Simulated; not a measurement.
# Zn2AgAu, PBE: a self-consistent calculation at fixed positions

Program: an electronic-structure code (development build), plane waves with its own PAW datasets. The cell is disordered. It was generated, and needn't be a real material.

## Input

Lengths are in Å, energies in eV and positions fractional. Keys for the starting density, mixing and convergence are left out.

```yaml
crystal:
  lattice:
    - [4.634048, 0.558335, 0.281962]
    - [0.936583, 4.439893, -0.119771]
    - [-0.196364, -0.652682, 3.414986]
  atoms:
    - { symbol: Zn, position: [0.122073, 0.481015, 0.661131] }
    - { symbol: Zn, position: [0.688868, 0.422174, 0.005824] }
    - { symbol: Ag, position: [0.783134, 0.954753, 0.371294] }
    - { symbol: Au, position: [0.338245, 0.944592, 0.858104] }
kpoints:
  mp_grid: { grid: [4, 4, 5], shift: [0.0, 0.0, 0.5] }
magnetization:
  spin_polarized: false
scf:
  occupations: { method: fermi_dirac }
  lower_state_search: "off"
hamiltonian:
  pseudopotentials: { kind: paw }
  xc: pbe
basis:
  ecutwfc: 420
```

## Result

- Free energy: -27377.7552 eV per cell, -6844.4388 eV per atom (its zero depends on the PAW datasets)
- Energy extrapolated to zero smearing: -27377.7334 eV per cell
- Valence electrons: 62
- k-points at the start of the run: 42
- Spin: not polarised

Electrons near each atom are the smooth valence density's integral over a sphere (radii in Å: Zn 1.40, Ag 1.40, Au 1.40). The spheres may overlap, only waves up to 11 Å⁻¹ are summed, and the values aren't ionic charges.

| Atom | Electrons |
|---|---|
| Zn 1 | 11.28 |
| Zn 2 | 11.30 |
| Ag 3 | 18.21 |
| Au 4 | 17.93 |

Long-wave Fourier components of the smooth valence density, as its integral over the cell times exp(-iG·r), in electrons:

| h k l | d, Å | Re | Im |
|---|---|---|---|
| 1 0 0 | 4.424 | -1.27 | 4.72 |
| 0 1 0 | 4.189 | 10.0 | 3.54 |
| 1 1 0 | 3.697 | -4.18 | 0.53 |
| 0 0 1 | 3.391 | 2.89 | 7.45 |
| 0 1 -1 | 2.988 | -4.62 | 3.66 |
| 1 0 1 | 2.767 | 9.21 | -4.59 |
| 1 1 -1 | 2.715 | -3.59 | -15.5 |
| 1 -1 0 | 2.644 | -8.49 | 1.94 |
| 1 0 -1 | 2.622 | -30.4 | -2.02 |
| 0 1 1 | 2.385 | -3.77 | -9.41 |
| 1 1 1 | 2.327 | 18.0 | -25.1 |
| 1 -1 1 | 2.290 | -0.30 | -31.7 |
| 2 1 0 | 2.285 | -14.9 | 20.9 |
| 2 0 0 | 2.212 | -17.0 | -0.46 |

This state isn't known to be the ground state.
